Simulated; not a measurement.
# PbTiO3, PBE: a self-consistent calculation at fixed positions

Program: an electronic-structure code (development build), plane waves with its own PAW datasets. The cell matches entry 2107526 of the Crystallography Open Database, at 0.975 times its volume per atom.

## Input

Lengths are in Å, energies in eV and positions fractional. Keys for the starting density, mixing and convergence are left out.

```yaml
crystal:
  lattice:
    - [3.909948, 0.0, 0.0]
    - [0.0, 3.909948, 0.0]
    - [0.0, 0.0, 4.005726]
  atoms:
    - { symbol: Pb, position: [0.0, 0.0, 0.0] }
    - { symbol: Ti, position: [0.5, 0.5, 0.525] }
    - { symbol: O, position: [0.5, 0.5, 0.072] }
    - { symbol: O, position: [0.5, 0.0, 0.572] }
    - { symbol: O, position: [0.0, 0.5, 0.572] }
kpoints:
  mp_grid: { grid: [5, 5, 5], shift: [0.5, 0.5, 0.5] }
magnetization:
  spin_polarized: false
scf:
  occupations: { method: fermi_dirac }
  lower_state_search: "off"
hamiltonian:
  pseudopotentials: { kind: paw }
  xc: pbe
basis:
  ecutwfc: 420
```

## Result

- Free energy: -16112.3718 eV per cell, -3222.4744 eV per atom (its zero depends on the PAW datasets)
- Energy extrapolated to zero smearing: -16112.3718 eV per cell
- Valence electrons: 44
- k-points at the start of the run: 18
- Spin: not polarised

Electrons near each atom are the smooth valence density's integral over a sphere (radii in Å: Pb 1.40, Ti 1.40, O 0.95). The spheres may overlap, only waves up to 11 Å⁻¹ are summed, and the values aren't ionic charges.

| Atom | Electrons |
|---|---|
| Pb 1 | 11.82 |
| Ti 2 | 12.06 |
| O 3 | 5.71 |
| O 4 | 5.71 |
| O 5 | 5.71 |

Long-wave Fourier components of the smooth valence density, as its integral over the cell times exp(-iG·r), in electrons:

| h k l | d, Å | Re | Im |
|---|---|---|---|
| 0 0 1 | 4.006 | -3.75 | 3.56 |
| 0 1 0 | 3.910 | -4.35 | 0.00 |
| 1 0 0 | 3.910 | -4.35 | 0.00 |
| 0 1 1 | 2.798 | 9.76 | 0.82 |
| 0 1 -1 | 2.798 | 9.76 | -0.82 |
| 1 0 1 | 2.798 | 9.76 | 0.82 |
| 1 0 -1 | 2.798 | 9.76 | -0.82 |
| 1 1 0 | 2.765 | 9.26 | 0.00 |
| 1 -1 0 | 2.765 | 9.26 | 0.00 |
| 1 1 1 | 2.275 | 9.42 | -3.85 |
| 1 1 -1 | 2.275 | 9.42 | 3.85 |
| 1 -1 1 | 2.275 | 9.42 | -3.85 |
| 1 -1 -1 | 2.275 | 9.42 | 3.85 |
| 0 0 2 | 2.003 | 14.5 | -8.70 |

This state isn't known to be the ground state.
